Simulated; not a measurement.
# Ir4Mn12N4, a composed functional +U: a self-consistent calculation at fixed positions

Program: an electronic-structure code (development build), plane waves with its own PAW datasets. The cell is disordered. It was generated, and needn't be a real material.

## Input

Lengths are in Å, energies in eV and positions fractional. Keys for the starting density, mixing and convergence are left out.

```yaml
crystal:
  lattice:
    - [5.794318, -1.37934, -1.358874]
    - [0.203193, 6.594453, 1.502831]
    - [-1.062779, -0.050225, 6.836277]
  atoms:
    - { symbol: Ir, position: [0.851468, 0.323458, 0.363013] }
    - { symbol: Ir, position: [0.019931, 0.103439, 0.922192] }
    - { symbol: Ir, position: [0.835704, 0.97534, 0.578491] }
    - { symbol: Ir, position: [0.316542, 0.299033, 0.633864] }
    - { symbol: Mn, position: [0.750066, 0.324313, 0.927317] }
    - { symbol: Mn, position: [0.124253, 0.571248, 0.924489] }
    - { symbol: Mn, position: [0.781066, 0.713184, 0.912327] }
    - { symbol: Mn, position: [0.025645, 0.883275, 0.258725] }
    - { symbol: Mn, position: [0.445403, 0.166159, 0.13266] }
    - { symbol: Mn, position: [0.190065, 0.319444, 0.245739] }
    - { symbol: Mn, position: [0.420436, 0.03517, 0.492129] }
    - { symbol: Mn, position: [0.608396, 0.860577, 0.234834] }
    - { symbol: Mn, position: [0.918685, 0.630045, 0.540488] }
    - { symbol: Mn, position: [0.522951, 0.655687, 0.54887] }
    - { symbol: Mn, position: [0.255597, 0.931143, 0.78639] }
    - { symbol: Mn, position: [0.53953, 0.52874, 0.136361] }
    - { symbol: "N", position: [0.224499, 0.711398, 0.195047] }
    - { symbol: "N", position: [0.589011, 0.399113, 0.470949] }
    - { symbol: "N", position: [0.264545, 0.57159, 0.693294] }
    - { symbol: "N", position: [0.833656, 0.289979, 0.664333] }
kpoints:
  mp_grid: { grid: [3, 3, 3], shift: [0.5, 0.0, 0.0] }
magnetization:
  spin_polarized: false
scf:
  occupations: { method: fermi_dirac, width: 0.1105 }
  lower_state_search: "off"
hamiltonian:
  pseudopotentials: { kind: paw }
  xc: { exchange: { rpbe: 0.67, rpw86: 0.33 }, correlation: pbe }
  hubbard:
    projectors: all-electron-ortho-atomic
    sites: [{ species: Mn, l: d, u_eff: 6.36 }]
basis:
  ecutwfc: 420
```

## Result

- Free energy: -96259.0975 eV per cell, -4812.9549 eV per atom (its zero depends on the PAW datasets)
- Energy extrapolated to zero smearing: -96258.8601 eV per cell
- Valence electrons: 268
- k-points at the start of the run: 14
- Spin: not polarised

Electrons near each atom are the smooth valence density's integral over a sphere (radii in Å: Ir 1.40, Mn 1.40, N 1.02). The spheres may overlap, only waves up to 11 Å⁻¹ are summed, and the values aren't ionic charges.

| Atom | Electrons |
|---|---|
| Ir 1 | 16.28 |
| Ir 2 | 16.31 |
| Ir 3 | 16.36 |
| Ir 4 | 16.15 |
| Mn 5 | 14.58 |
| Mn 6 | 14.87 |
| Mn 7 | 14.50 |
| Mn 8 | 14.63 |
| Mn 9 | 14.81 |
| Mn 10 | 14.80 |
| Mn 11 | 14.71 |
| Mn 12 | 14.72 |
| Mn 13 | 14.87 |
| Mn 14 | 14.93 |
| Mn 15 | 14.59 |
| Mn 16 | 14.77 |
| N 17 | 4.64 |
| N 18 | 4.85 |
| N 19 | 4.78 |
| N 20 | 4.85 |

Eigenvalues of the Hubbard occupation matrices (for one spin):

- Mn 5 3d: 0.05 0.09 0.86 0.92 0.95
- Mn 6 3d: 0.10 0.16 0.76 0.92 0.95
- Mn 7 3d: 0.05 0.08 0.91 0.93 0.96
- Mn 8 3d: 0.07 0.10 0.82 0.91 0.96
- Mn 9 3d: 0.08 0.10 0.85 0.93 0.94
- Mn 10 3d: 0.09 0.13 0.82 0.92 0.95
- Mn 11 3d: 0.06 0.11 0.86 0.93 0.95
- Mn 12 3d: 0.08 0.09 0.89 0.90 0.93
- Mn 13 3d: 0.09 0.13 0.80 0.90 0.95
- Mn 14 3d: 0.12 0.17 0.70 0.94 0.95
- Mn 15 3d: 0.07 0.07 0.88 0.93 0.95
- Mn 16 3d: 0.08 0.10 0.91 0.92 0.94

Long-wave Fourier components of the smooth valence density, as its integral over the cell times exp(-iG·r), in electrons:

| h k l | d, Å | Re | Im |
|---|---|---|---|
| 0 1 0 | 6.509 | -0.78 | -6.13 |
| 0 0 1 | 6.387 | -8.19 | -4.82 |
| 1 0 0 | 5.596 | 3.82 | 4.69 |
| 1 0 -1 | 5.133 | 6.62 | -22.1 |
| 0 1 1 | 4.896 | -13.3 | -3.28 |
| 1 -1 -1 | 4.704 | -5.50 | -2.29 |
| 1 -1 0 | 4.684 | 17.6 | -11.3 |
| 0 1 -1 | 4.283 | -0.88 | -2.38 |
| 1 1 0 | 3.907 | -8.22 | -5.84 |
| 1 0 1 | 3.653 | 14.8 | 10.4 |
| 1 1 -1 | 3.583 | 12.0 | -8.99 |
| 1 0 -2 | 3.279 | 11.8 | -11.7 |
| 1 -1 -2 | 3.264 | -12.3 | 22.3 |
| 0 2 0 | 3.255 | -5.32 | 2.82 |

A later search on this cell and these settings reached a state 5.9 meV per atom lower, so the state above isn't the ground state.
